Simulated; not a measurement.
# F8Zn2Sr2, PBE: a self-consistent calculation at fixed positions

Program: an electronic-structure code (development build), plane waves with its own PAW datasets. The cell matches entry 1529059 of the Crystallography Open Database, at 0.996 times its volume per atom.

## Input

Lengths are in Å, energies in eV and positions fractional. Keys for the starting density, mixing and convergence are left out.

```yaml
crystal:
  lattice:
    - [0.0, 5.439808, 0.0]
    - [5.439808, 0.0, 0.0]
    - [2.719904, 2.719904, -5.819736]
  atoms:
    - { symbol: F, position: [0.227, 0.322, 0.836] }
    - { symbol: F, position: [0.072, 0.187, 0.336] }
    - { symbol: F, position: [0.937, 0.842, 0.836] }
    - { symbol: F, position: [0.592, 0.477, 0.336] }
    - { symbol: F, position: [0.523, 0.928, 0.664] }
    - { symbol: F, position: [0.678, 0.063, 0.164] }
    - { symbol: F, position: [0.813, 0.408, 0.664] }
    - { symbol: F, position: [0.158, 0.773, 0.164] }
    - { symbol: Zn, position: [0.0, 0.0, 0.0] }
    - { symbol: Zn, position: [0.75, 0.25, 0.5] }
    - { symbol: Sr, position: [0.5, 0.5, 0.0] }
    - { symbol: Sr, position: [0.25, 0.75, 0.5] }
kpoints:
  mp_grid: { grid: [4, 4, 3], shift: [0.5, 0.5, 0.5] }
magnetization:
  spin_polarized: false
scf:
  occupations: { method: fermi_dirac }
  lower_state_search: "off"
hamiltonian:
  pseudopotentials: { kind: paw }
  xc: pbe
basis:
  ecutwfc: 420
```

## Result

- Free energy: -20207.2466 eV per cell, -1683.9372 eV per atom (its zero depends on the PAW datasets)
- Energy extrapolated to zero smearing: -20207.2466 eV per cell
- Valence electrons: 100
- k-points at the start of the run: 24
- Spin: not polarised

Electrons near each atom are the smooth valence density's integral over a sphere (radii in Å: F 0.96, Zn 1.40, Sr 1.40). The spheres may overlap, only waves up to 11 Å⁻¹ are summed, and the values aren't ionic charges.

| Atom | Electrons |
|---|---|
| F 1 | 6.76 |
| F 2 | 6.76 |
| F 3 | 6.76 |
| F 4 | 6.76 |
| F 5 | 6.76 |
| F 6 | 6.76 |
| F 7 | 6.76 |
| F 8 | 6.76 |
| Zn 9 | 12.87 |
| Zn 10 | 12.87 |
| Sr 11 | 7.97 |
| Sr 12 | 7.97 |

Long-wave Fourier components of the smooth valence density, as its integral over the cell times exp(-iG·r), in electrons:

| h k l | d, Å | Re | Im |
|---|---|---|---|
| 0 1 0 | 4.928 | 7.22 | -7.22 |
| 0 1 1 | 4.928 | 7.22 | 7.22 |
| 1 0 0 | 4.928 | 7.22 | 7.22 |
| 1 0 1 | 4.928 | 7.22 | -7.22 |
| 1 1 0 | 3.209 | 28.3 | 0.00 |
| 1 1 2 | 3.209 | 28.3 | 0.00 |
| 1 -1 1 | 3.209 | 28.3 | 0.00 |
| 1 -1 -1 | 3.209 | 28.3 | 0.00 |
| 0 1 2 | 3.159 | 10.1 | -10.1 |
| 0 1 -1 | 3.159 | 10.1 | 10.1 |
| 1 0 2 | 3.159 | 10.1 | 10.1 |
| 1 0 -1 | 3.159 | 10.1 | -10.1 |
| 0 0 2 | 2.910 | 5.00 | 0.00 |
| 0 2 1 | 2.720 | -1.73 | 0.00 |

This state isn't known to be the ground state.
